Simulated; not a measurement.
# Y6Pd12Sn6, r2SCAN: a self-consistent calculation at fixed positions

Program: an electronic-structure code (development build), plane waves with its own PAW datasets. The cell is a slab in vacuum. It was generated, and needn't be a real material.

## Input

Lengths are in Å, energies in eV and positions fractional. Keys for the starting density, mixing and convergence are left out.

```yaml
crystal:
  lattice:
    - [4.747571, 0.0, 0.0]
    - [2.159686, 3.96947, 0.0]
    - [0.0, 0.0, 34.28519]
  atoms:
    - { symbol: "Y", position: [0.623361, 0.618948, 0.044006] }
    - { symbol: "Y", position: [0.008915, 0.875208, 0.162544] }
    - { symbol: "Y", position: [0.360058, 0.166679, 0.280577] }
    - { symbol: "Y", position: [0.717861, 0.474412, 0.400307] }
    - { symbol: "Y", position: [0.082138, 0.762381, 0.516439] }
    - { symbol: "Y", position: [0.43785, 0.030066, 0.633228] }
    - { symbol: Pd, position: [0.302379, 0.296614, 0.012512] }
    - { symbol: Pd, position: [0.646983, 0.593207, 0.131516] }
    - { symbol: Pd, position: [0.041737, 0.855429, 0.252442] }
    - { symbol: Pd, position: [0.359647, 0.152488, 0.368004] }
    - { symbol: Pd, position: [0.738962, 0.426464, 0.484329] }
    - { symbol: Pd, position: [0.102014, 0.712702, 0.605297] }
    - { symbol: Pd, position: [0.971729, 0.915933, 0.073188] }
    - { symbol: Pd, position: [0.344139, 0.224353, 0.192067] }
    - { symbol: Pd, position: [0.699804, 0.508387, 0.310263] }
    - { symbol: Pd, position: [0.054489, 0.794556, 0.428073] }
    - { symbol: Pd, position: [0.422208, 0.079512, 0.5452] }
    - { symbol: Pd, position: [0.766042, 0.351831, 0.663394] }
    - { symbol: Sn, position: [0.322354, 0.255283, 0.102705] }
    - { symbol: Sn, position: [0.674613, 0.540415, 0.222053] }
    - { symbol: Sn, position: [0.03329, 0.832036, 0.339234] }
    - { symbol: Sn, position: [0.392062, 0.104184, 0.457225] }
    - { symbol: Sn, position: [0.773064, 0.379846, 0.576607] }
    - { symbol: Sn, position: [0.121985, 0.687216, 0.693562] }
kpoints:
  mp_grid: { grid: [4, 5, 1], shift: [0.0, 0.0, 0.0] }
magnetization:
  spin_polarized: false
scf:
  occupations: { method: fermi_dirac }
  lower_state_search: "off"
hamiltonian:
  pseudopotentials: { kind: paw }
  xc: r2scan
basis:
  ecutwfc: 500
```

## Result

- Free energy: -143236.0682 eV per cell, -5968.1695 eV per atom (its zero depends on the PAW datasets)
- Energy extrapolated to zero smearing: -143235.8562 eV per cell
- Valence electrons: 366
- k-points at the start of the run: 11
- Spin: not polarised

Electrons near each atom are the smooth valence density's integral over a sphere (radii in Å: Y 1.40, Pd 1.40, Sn 1.40). The spheres may overlap, only waves up to 11 Å⁻¹ are summed, and the values aren't ionic charges.

| Atom | Electrons |
|---|---|
| Y 1 | 8.87 |
| Y 2 | 8.95 |
| Y 3 | 8.98 |
| Y 4 | 8.97 |
| Y 5 | 8.95 |
| Y 6 | 8.94 |
| Pd 7 | 17.19 |
| Pd 8 | 17.38 |
| Pd 9 | 17.39 |
| Pd 10 | 17.38 |
| Pd 11 | 17.40 |
| Pd 12 | 17.40 |
| Pd 13 | 17.36 |
| Pd 14 | 17.39 |
| Pd 15 | 17.38 |
| Pd 16 | 17.40 |
| Pd 17 | 17.38 |
| Pd 18 | 17.32 |
| Sn 19 | 12.32 |
| Sn 20 | 12.32 |
| Sn 21 | 12.33 |
| Sn 22 | 12.35 |
| Sn 23 | 12.33 |
| Sn 24 | 12.13 |

Long-wave Fourier components of the smooth valence density, as its integral over the cell times exp(-iG·r), in electrons:

| h k l | d, Å | Re | Im |
|---|---|---|---|
| 0 0 1 | 34.285 | -78.5 | -104 |
| 0 0 2 | 17.143 | 22.0 | -73.5 |
| 0 0 3 | 11.428 | 20.5 | -7.36 |
| 0 0 4 | 8.571 | -16.1 | -9.84 |
| 0 0 5 | 6.857 | -3.01 | -30.8 |
| 0 0 6 | 5.714 | 10.6 | -6.43 |
| 0 0 7 | 4.898 | -0.72 | -1.93 |
| 0 0 8 | 4.286 | -9.05 | 3.46 |
| 1 0 0 | 4.170 | 3.34 | -9.96 |
| 1 0 1 | 4.140 | -12.3 | -0.23 |
| 1 0 -1 | 4.140 | -4.96 | -17.8 |
| 1 0 2 | 4.052 | -5.68 | -8.49 |
| 1 0 -2 | 4.052 | -14.2 | -8.47 |
| 1 1 0 | 3.977 | 3.02 | 8.04 |

This state isn't known to be the ground state.
